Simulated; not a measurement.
# O8Ta2Lu2, PBE: a self-consistent calculation at fixed positions

Program: an electronic-structure code (development build), plane waves with its own PAW datasets. The cell matches entry 1530904 of the Crystallography Open Database, at 1.045 times its volume per atom.

## Input

Lengths are in Å, energies in eV and positions fractional. Keys for the starting density, mixing and convergence are left out.

```yaml
crystal:
  lattice:
    - [5.316714, 0.0, 0.0]
    - [0.0, 5.503408, 0.0]
    - [-0.543999, 0.0, 5.107222]
  atoms:
    - { symbol: O, position: [0.0995, 0.0844, 0.2505] }
    - { symbol: O, position: [0.4005, 0.0844, 0.7495] }
    - { symbol: O, position: [0.9005, 0.9156, 0.7495] }
    - { symbol: O, position: [0.5995, 0.9156, 0.2505] }
    - { symbol: O, position: [0.5018, 0.433, 0.2704] }
    - { symbol: O, position: [0.9982, 0.433, 0.7296] }
    - { symbol: O, position: [0.4982, 0.567, 0.7296] }
    - { symbol: O, position: [0.0018, 0.567, 0.2704] }
    - { symbol: Ta, position: [0.25, 0.3038, 0.0] }
    - { symbol: Ta, position: [0.75, 0.6962, 0.0] }
    - { symbol: Lu, position: [0.25, 0.7681, 0.5] }
    - { symbol: Lu, position: [0.75, 0.2319, 0.5] }
kpoints:
  mp_grid: { grid: [4, 3, 4], shift: [0.5, 0.0, 0.0] }
magnetization:
  spin_polarized: false
scf:
  occupations: { method: fermi_dirac }
  lower_state_search: "off"
hamiltonian:
  pseudopotentials: { kind: paw }
  xc: pbe
basis:
  ecutwfc: 420
```

## Result

- Free energy: -53883.8464 eV per cell, -4490.3205 eV per atom (its zero depends on the PAW datasets)
- Energy extrapolated to zero smearing: -53883.8464 eV per cell
- Valence electrons: 124
- k-points at the start of the run: 16
- Spin: not polarised

Electrons near each atom are the smooth valence density's integral over a sphere (radii in Å: O 0.95, Ta 1.40, Lu 1.40). The spheres may overlap, only waves up to 11 Å⁻¹ are summed, and the values aren't ionic charges.

| Atom | Electrons |
|---|---|
| O 1 | 5.69 |
| O 2 | 5.69 |
| O 3 | 5.69 |
| O 4 | 5.69 |
| O 5 | 5.81 |
| O 6 | 5.81 |
| O 7 | 5.81 |
| O 8 | 5.81 |
| Ta 9 | 11.50 |
| Ta 10 | 11.50 |
| Lu 11 | 23.26 |
| Lu 12 | 23.26 |

Long-wave Fourier components of the smooth valence density, as its integral over the cell times exp(-iG·r), in electrons:

| h k l | d, Å | Re | Im |
|---|---|---|---|
| 0 1 0 | 5.503 | -2.64 | 0.00 |
| 0 0 1 | 5.107 | -26.2 | 0.00 |
| 1 1 0 | 3.813 | 17.2 | 0.00 |
| 1 -1 0 | 3.813 | -17.2 | 0.00 |
| 0 1 1 | 3.744 | -7.20 | 0.00 |
| 0 1 -1 | 3.744 | -7.20 | 0.00 |
| 1 1 -1 | 3.174 | -48.1 | 0.00 |
| 1 -1 -1 | 3.174 | 48.1 | 0.00 |
| 1 1 1 | 2.949 | -45.7 | 0.00 |
| 1 -1 1 | 2.949 | 45.7 | 0.00 |
| 0 2 0 | 2.752 | -21.3 | 0.00 |
| 2 0 0 | 2.643 | -21.1 | 0.00 |
| 0 0 2 | 2.554 | 9.89 | 0.00 |
| 2 0 -1 | 2.456 | 33.5 | 0.00 |

This state isn't known to be the ground state.
